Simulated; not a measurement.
# Ni4As4S4, a composed functional: a self-consistent calculation at fixed positions

Program: an electronic-structure code (development build), plane waves with its own PAW datasets. The cell is a known structure type with other elements put in, at an estimated volume. It was generated, and needn't be a real material.

## Input

Lengths are in Å, energies in eV and positions fractional. Keys for the starting density, mixing and convergence are left out.

```yaml
crystal:
  lattice:
    - [5.594412, 0.0, 0.0]
    - [0.0, 5.594412, 0.0]
    - [0.0, 0.0, 5.594412]
  atoms:
    - { symbol: Ni, position: [0.99, 0.006, 0.011] }
    - { symbol: Ni, position: [0.01, 0.994, 0.511] }
    - { symbol: Ni, position: [0.51, 0.006, 0.511] }
    - { symbol: Ni, position: [0.49, 0.994, 0.011] }
    - { symbol: As, position: [0.38, 0.381, 0.383] }
    - { symbol: As, position: [0.62, 0.619, 0.883] }
    - { symbol: As, position: [0.12, 0.381, 0.883] }
    - { symbol: As, position: [0.88, 0.619, 0.383] }
    - { symbol: S, position: [0.62, 0.38, 0.618] }
    - { symbol: S, position: [0.38, 0.62, 0.118] }
    - { symbol: S, position: [0.88, 0.38, 0.118] }
    - { symbol: S, position: [0.12, 0.62, 0.618] }
kpoints:
  mp_grid: { grid: [3, 3, 3], shift: [0.0, 0.0, 0.0] }
magnetization:
  spin_polarized: false
scf:
  occupations: { method: methfessel_paxton, width: 0.1094 }
  lower_state_search: "off"
hamiltonian:
  pseudopotentials: { kind: paw }
  xc: { exchange: r2scan, correlation: pbesol }
basis:
  ecutwfc: 500
```

## Result

- Free energy: -46493.4136 eV per cell, -3874.4511 eV per atom (its zero depends on the PAW datasets)
- Energy extrapolated to zero smearing: -46493.4100 eV per cell
- Valence electrons: 156
- k-points at the start of the run: 8
- Spin: not polarised

Electrons near each atom are the smooth valence density's integral over a sphere (radii in Å: Ni 1.38, As 1.40, S 1.32). The spheres may overlap, only waves up to 11 Å⁻¹ are summed, and the values aren't ionic charges.

| Atom | Electrons |
|---|---|
| Ni 1 | 17.45 |
| Ni 2 | 17.45 |
| Ni 3 | 17.45 |
| Ni 4 | 17.45 |
| As 5 | 15.32 |
| As 6 | 15.32 |
| As 7 | 15.32 |
| As 8 | 15.32 |
| S 9 | 6.44 |
| S 10 | 6.44 |
| S 11 | 6.44 |
| S 12 | 6.44 |

Long-wave Fourier components of the smooth valence density, as its integral over the cell times exp(-iG·r), in electrons:

| h k l | d, Å | Re | Im |
|---|---|---|---|
| 0 1 0 | 5.594 | 14.0 | 0.00 |
| 1 1 0 | 3.956 | -14.8 | 0.00 |
| 1 -1 0 | 3.956 | 14.8 | 0.00 |
| 1 1 1 | 3.230 | 9.94 | -22.1 |
| 1 1 -1 | 3.230 | -9.94 | -22.1 |
| 1 -1 1 | 3.230 | -9.94 | 22.1 |
| 1 -1 -1 | 3.230 | 9.94 | 22.1 |
| 0 0 2 | 2.797 | 56.7 | 21.8 |
| 0 2 0 | 2.797 | 56.0 | 0.00 |
| 2 0 0 | 2.797 | 55.2 | 0.00 |
| 0 1 2 | 2.502 | 45.7 | -27.2 |
| 0 1 -2 | 2.502 | 45.7 | 27.2 |
| 1 2 0 | 2.502 | 19.4 | 0.00 |
| 1 -2 0 | 2.502 | -19.4 | 0.00 |

This state isn't known to be the ground state.
